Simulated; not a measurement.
# SnS4Cu2Mn, a composed functional: a self-consistent calculation at fixed positions

Program: an electronic-structure code (development build), plane waves with its own PAW datasets. The cell is disordered. It was generated, and needn't be a real material.

## Input

Lengths are in Å, energies in eV and positions fractional. Keys for the starting density, mixing and convergence are left out.

```yaml
crystal:
  lattice:
    - [4.990942, 0.003355, -0.463858]
    - [-0.721348, 6.120339, -1.042284]
    - [1.510717, 0.888955, 5.684206]
  atoms:
    - { symbol: Sn, position: [0.454204, 0.466701, 0.604389] }
    - { symbol: S, position: [0.213494, 0.78787, 0.91945] }
    - { symbol: S, position: [0.956955, 0.130897, 0.35396] }
    - { symbol: S, position: [0.450951, 0.455248, 0.090653] }
    - { symbol: S, position: [0.49144, 0.050667, 0.190449] }
    - { symbol: Cu, position: [0.958061, 0.330544, 0.938158] }
    - { symbol: Cu, position: [0.756166, 0.904601, 0.757186] }
    - { symbol: Mn, position: [0.013003, 0.634635, 0.36242] }
kpoints:
  mp_grid: { grid: [4, 3, 3], shift: [0.5, 0.5, 0.5] }
magnetization:
  spin_polarized: false
scf:
  occupations: { method: fermi_dirac }
  lower_state_search: "off"
hamiltonian:
  pseudopotentials: { kind: paw }
  xc: { exchange: r2scan, correlation: pbe }
basis:
  ecutwfc: 500
```

## Result

- Free energy: -26817.7521 eV per cell, -3352.2190 eV per atom (its zero depends on the PAW datasets)
- Energy extrapolated to zero smearing: -26817.6584 eV per cell
- Valence electrons: 91
- k-points at the start of the run: 18
- Spin: not polarised

Electrons near each atom are the smooth valence density's integral over a sphere (radii in Å: Sn 1.40, S 1.32, Cu 1.40, Mn 1.40). The spheres may overlap, only waves up to 11 Å⁻¹ are summed, and the values aren't ionic charges.

| Atom | Electrons |
|---|---|
| Sn 1 | 11.97 |
| S 2 | 5.10 |
| S 3 | 5.01 |
| S 4 | 5.09 |
| S 5 | 4.95 |
| Cu 6 | 17.97 |
| Cu 7 | 17.96 |
| Mn 8 | 13.74 |

Long-wave Fourier components of the smooth valence density, as its integral over the cell times exp(-iG·r), in electrons:

| h k l | d, Å | Re | Im |
|---|---|---|---|
| 0 1 0 | 6.217 | -10.1 | 0.44 |
| 0 0 1 | 5.865 | 6.11 | 12.6 |
| 1 0 0 | 4.923 | 16.0 | 12.5 |
| 0 1 -1 | 4.324 | 5.37 | -20.8 |
| 0 1 1 | 4.211 | 2.26 | -5.84 |
| 1 0 1 | 4.111 | -6.49 | -2.85 |
| 1 -1 0 | 4.047 | -1.60 | 17.6 |
| 1 1 0 | 3.695 | -4.87 | 12.7 |
| 1 -1 1 | 3.592 | -34.6 | 27.4 |
| 1 0 -1 | 3.503 | 23.0 | 7.88 |
| 1 1 1 | 3.287 | -6.22 | -18.3 |
| 1 -1 -1 | 3.120 | 7.87 | -2.74 |
| 0 2 0 | 3.109 | 5.82 | 17.6 |
| 1 1 -1 | 2.988 | -0.66 | -19.1 |

This state isn't known to be the ground state.
